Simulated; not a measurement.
# Ag2TiBrO2, a composed functional: a self-consistent calculation at fixed positions

Program: an electronic-structure code (development build), plane waves with its own PAW datasets. The cell is a known structure type with other elements put in, at an estimated volume. It was generated, and needn't be a real material.

## Input

Lengths are in Å, energies in eV and positions fractional. Keys for the starting density, mixing and convergence are left out.

```yaml
crystal:
  lattice:
    - [1.86623569, 3.23241186, 0.0]
    - [-1.86623569, 3.23241186, 0.0]
    - [-1.86623569, 1.07746731, 8.81620938]
  atoms:
    - { symbol: Ag, position: [0.7467, 0.5066, 0.2401] }
    - { symbol: Ag, position: [0.2533, 0.4934, 0.7599] }
    - { symbol: Ti, position: [0.5, 0.0, 0.5], spin: 1.0 }
    - { symbol: Br, position: [0.0, 0.0, 0.0] }
    - { symbol: O, position: [0.436, 0.128, 0.308] }
    - { symbol: O, position: [0.564, 0.872, 0.692] }
kpoints:
  mp_grid: { grid: [6, 6, 2], shift: [0, 0, 0] }
magnetization:
  spin_polarized: true
scf:
  occupations: { method: gaussian, width: 0.2296 }
hamiltonian:
  pseudopotentials: { kind: paw }
  xc:
    exchange: pbe
    correlation: pbe
    exx: { coeff: 0.41, omega: 0.111 }
basis:
  ecutwfc: 420
```

## Result

- Free energy: -21609.3299 eV per cell, -3601.5550 eV per atom (its zero depends on the PAW datasets)
- Energy extrapolated to zero smearing: -21609.3235 eV per cell
- Valence electrons: 69
- k-points at the start of the run: 26
- Spin: collinear
- Total spin moment of the cell: about 0.9 μB

Electrons near each atom are the smooth valence density's integral over a sphere (radii in Å: Ag 1.40, Ti 1.40, Br 1.40, O 0.95). The spheres may overlap, only waves up to 11 Å⁻¹ are summed, and the values aren't ionic charges. The spin moments are the program's own, from other spheres that don't overlap.

| Atom | Electrons | Spin moment, μB |
|---|---|---|
| Ag 1 | 18.02 | 0.00 |
| Ag 2 | 18.02 | 0.00 |
| Ti 3 | 12.31 | 0.52 |
| Br 4 | 6.04 | -0.22 |
| O 5 | 5.83 | -0.03 |
| O 6 | 5.83 | -0.03 |

Long-wave Fourier components of the smooth valence density, as its integral over the cell times exp(-iG·r), in electrons:

| h k l | d, Å | Re | Im |
|---|---|---|---|
| 0 0 1 | 8.816 | -6.51 | 0.00 |
| 0 0 2 | 4.408 | -25.1 | 0.00 |
| 0 1 1 | 3.208 | -13.7 | 0.00 |
| 1 0 0 | 3.208 | -13.7 | 0.00 |
| 1 1 0 | 3.208 | -13.7 | 0.00 |
| 0 1 0 | 3.140 | -9.09 | 0.00 |
| 1 0 -1 | 3.140 | -9.02 | 0.00 |
| 1 1 1 | 3.140 | -9.02 | 0.00 |
| 0 0 3 | 2.939 | -0.71 | 0.00 |
| 0 1 2 | 2.904 | 34.2 | 0.00 |
| 1 0 1 | 2.904 | 34.2 | 0.00 |
| 1 1 -1 | 2.904 | 34.2 | 0.00 |
| 0 1 -1 | 2.758 | -3.21 | 0.00 |
| 1 0 -2 | 2.758 | -3.17 | 0.00 |

This state isn't known to be the ground state.
